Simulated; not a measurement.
# Li4Mn2O4, PBE +U: a self-consistent calculation at fixed positions

Program: an electronic-structure code (development build), plane waves with its own PAW datasets. The cell matches entry 1513959 of the Crystallography Open Database, at 1.009 times its volume per atom.

## Input

Lengths are in Å, energies in eV and positions fractional. Keys for the starting density, mixing and convergence are left out.

```yaml
crystal:
  lattice:
    - [3.20477391, 0.0, 5.31922255]
    - [-1.60238696, 2.77541445, 0.0]
    - [3.20477391, 0.0, -5.31922255]
  atoms:
    - { symbol: Li, position: [0.02885, 0.3333, 0.63785] }
    - { symbol: Li, position: [0.52885, 0.3333, 0.13785] }
    - { symbol: Li, position: [0.47115, 0.6667, 0.86215] }
    - { symbol: Li, position: [0.97115, 0.6667, 0.36215] }
    - { symbol: Mn, position: [0.0, 0.0, 0.0], spin: 4.5 }
    - { symbol: Mn, position: [0.5, 0.0, 0.5], spin: 4.5 }
    - { symbol: O, position: [0.29115, 0.6667, 0.04215] }
    - { symbol: O, position: [0.79115, 0.6667, 0.54215] }
    - { symbol: O, position: [0.20885, 0.3333, 0.45785] }
    - { symbol: O, position: [0.70885, 0.3333, 0.95785] }
kpoints:
  mp_grid: { grid: [4, 6, 4], shift: [0.5, 0.0, 0.5] }
magnetization:
  spin_polarized: true
scf:
  occupations: { method: fermi_dirac }
  lower_state_search: full
hamiltonian:
  pseudopotentials: { kind: paw }
  xc: pbe
  hubbard:
    projectors: all-electron-ortho-atomic
    sites: [{ species: Mn, l: d, u_eff: 2.42 }]
basis:
  ecutwfc: 420
```

## Result

- Free energy: -10891.2312 eV per cell, -1089.1231 eV per atom (its zero depends on the PAW datasets)
- Energy extrapolated to zero smearing: -10891.2312 eV per cell
- Valence electrons: 66
- k-points at the start of the run: 48 (the crystal's symmetry wasn't imposed)
- Spin: collinear
- Total spin moment of the cell: about 0.0 μB

Electrons near each atom are the smooth valence density's integral over a sphere (radii in Å: Li 1.40, Mn 1.40, O 0.95). The spheres may overlap, only waves up to 11 Å⁻¹ are summed, and the values aren't ionic charges. The spin moments are the program's own, from other spheres that don't overlap.

| Atom | Electrons | Spin moment, μB |
|---|---|---|
| Li 1 | 3.88 | 0.00 |
| Li 2 | 3.88 | 0.00 |
| Li 3 | 3.88 | 0.00 |
| Li 4 | 3.88 | 0.00 |
| Mn 5 | 14.04 | -4.27 |
| Mn 6 | 14.04 | 4.27 |
| O 7 | 5.68 | -0.03 |
| O 8 | 5.68 | 0.03 |
| O 9 | 5.68 | 0.03 |
| O 10 | 5.68 | -0.03 |

Long-wave Fourier components of the smooth valence density, as its integral over the cell times exp(-iG·r), in electrons:

| h k l | d, Å | Re | Im |
|---|---|---|---|
| 1 0 -1 | 5.319 | 18.5 | 0.00 |
| 1 -1 1 | 2.775 | 7.41 | 0.00 |
| 1 0 1 | 2.775 | 7.43 | 0.00 |
| 0 1 0 | 2.775 | 7.43 | 0.00 |
| 2 0 -2 | 2.660 | 3.82 | 0.00 |
| 0 1 -2 | 2.461 | 11.1 | 0.00 |
| 2 -1 0 | 2.461 | 30.5 | 0.00 |
| 0 0 2 | 2.461 | 30.5 | 0.00 |
| 2 0 0 | 2.461 | 11.1 | 0.00 |
| 1 1 -1 | 2.461 | 30.5 | 0.00 |
| 1 -1 -1 | 2.461 | 11.1 | 0.00 |
| 1 1 -3 | 1.920 | 14.6 | 0.00 |
| 3 -1 -1 | 1.920 | 24.7 | 0.00 |
| 1 0 -3 | 1.920 | 24.7 | 0.00 |

This state isn't known to be the ground state.
